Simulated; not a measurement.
# Sr2Mo2As8, r2SCAN: a self-consistent calculation at fixed positions

Program: an electronic-structure code (development build), plane waves with its own PAW datasets. The cell is a known structure type with other elements put in, at an estimated volume. It was generated, and needn't be a real material.

## Input

Lengths are in Å, energies in eV and positions fractional. Keys for the starting density, mixing and convergence are left out.

```yaml
crystal:
  lattice:
    - [0.0, 6.359865, 0.0]
    - [6.359865, 0.0, 0.0]
    - [3.179933, 3.179933, -7.092353]
  atoms:
    - { symbol: Sr, position: [0.875, 0.625, 0.75] }
    - { symbol: Sr, position: [0.125, 0.375, 0.25] }
    - { symbol: Mo, position: [0.375, 0.125, 0.75] }
    - { symbol: Mo, position: [0.625, 0.875, 0.25] }
    - { symbol: As, position: [0.1579, 0.2806, 0.9134] }
    - { symbol: As, position: [0.7806, 0.9287, 0.4134] }
    - { symbol: As, position: [0.4287, 0.806, 0.9134] }
    - { symbol: As, position: [0.306, 0.6579, 0.4134] }
    - { symbol: As, position: [0.8421, 0.7194, 0.0866] }
    - { symbol: As, position: [0.2194, 0.0713, 0.5866] }
    - { symbol: As, position: [0.5713, 0.194, 0.0866] }
    - { symbol: As, position: [0.694, 0.3421, 0.5866] }
kpoints:
  mp_grid: { grid: [3, 3, 3], shift: [0.0, 0.0, 0.0] }
magnetization:
  spin_polarized: false
scf:
  occupations: { method: fermi_dirac }
  lower_state_search: "off"
hamiltonian:
  pseudopotentials: { kind: paw }
  xc: r2scan
basis:
  ecutwfc: 500
```

## Result

- Free energy: -55954.1464 eV per cell, -4662.8455 eV per atom (its zero depends on the PAW datasets)
- Energy extrapolated to zero smearing: -55954.0087 eV per cell
- Valence electrons: 168
- k-points at the start of the run: 6
- Spin: not polarised

Electrons near each atom are the smooth valence density's integral over a sphere (radii in Å: Sr 1.40, Mo 1.40, As 1.40). The spheres may overlap, only waves up to 11 Å⁻¹ are summed, and the values aren't ionic charges.

| Atom | Electrons |
|---|---|
| Sr 1 | 8.13 |
| Sr 2 | 8.13 |
| Mo 3 | 14.19 |
| Mo 4 | 14.19 |
| As 5 | 14.43 |
| As 6 | 14.43 |
| As 7 | 14.43 |
| As 8 | 14.43 |
| As 9 | 14.43 |
| As 10 | 14.43 |
| As 11 | 14.43 |
| As 12 | 14.43 |

Long-wave Fourier components of the smooth valence density, as its integral over the cell times exp(-iG·r), in electrons:

| h k l | d, Å | Re | Im |
|---|---|---|---|
| 0 1 1 | 5.803 | 19.2 | 0.00 |
| 1 0 0 | 5.803 | -19.2 | 0.00 |
| 0 1 0 | 5.803 | 19.2 | 0.00 |
| 1 0 1 | 5.803 | 19.2 | 0.00 |
| 1 -1 -1 | 3.798 | -33.4 | 0.00 |
| 1 1 0 | 3.798 | -33.4 | 0.00 |
| 1 1 2 | 3.798 | 33.4 | 0.00 |
| 1 -1 1 | 3.798 | 33.4 | 0.00 |
| 1 0 -1 | 3.795 | -24.9 | 0.00 |
| 0 1 2 | 3.795 | -24.9 | 0.00 |
| 0 1 -1 | 3.795 | -24.9 | 0.00 |
| 1 0 2 | 3.795 | 24.9 | 0.00 |
| 0 0 2 | 3.546 | 12.1 | 0.00 |
| 0 2 1 | 3.180 | -20.2 | 0.00 |

This state isn't known to be the ground state.
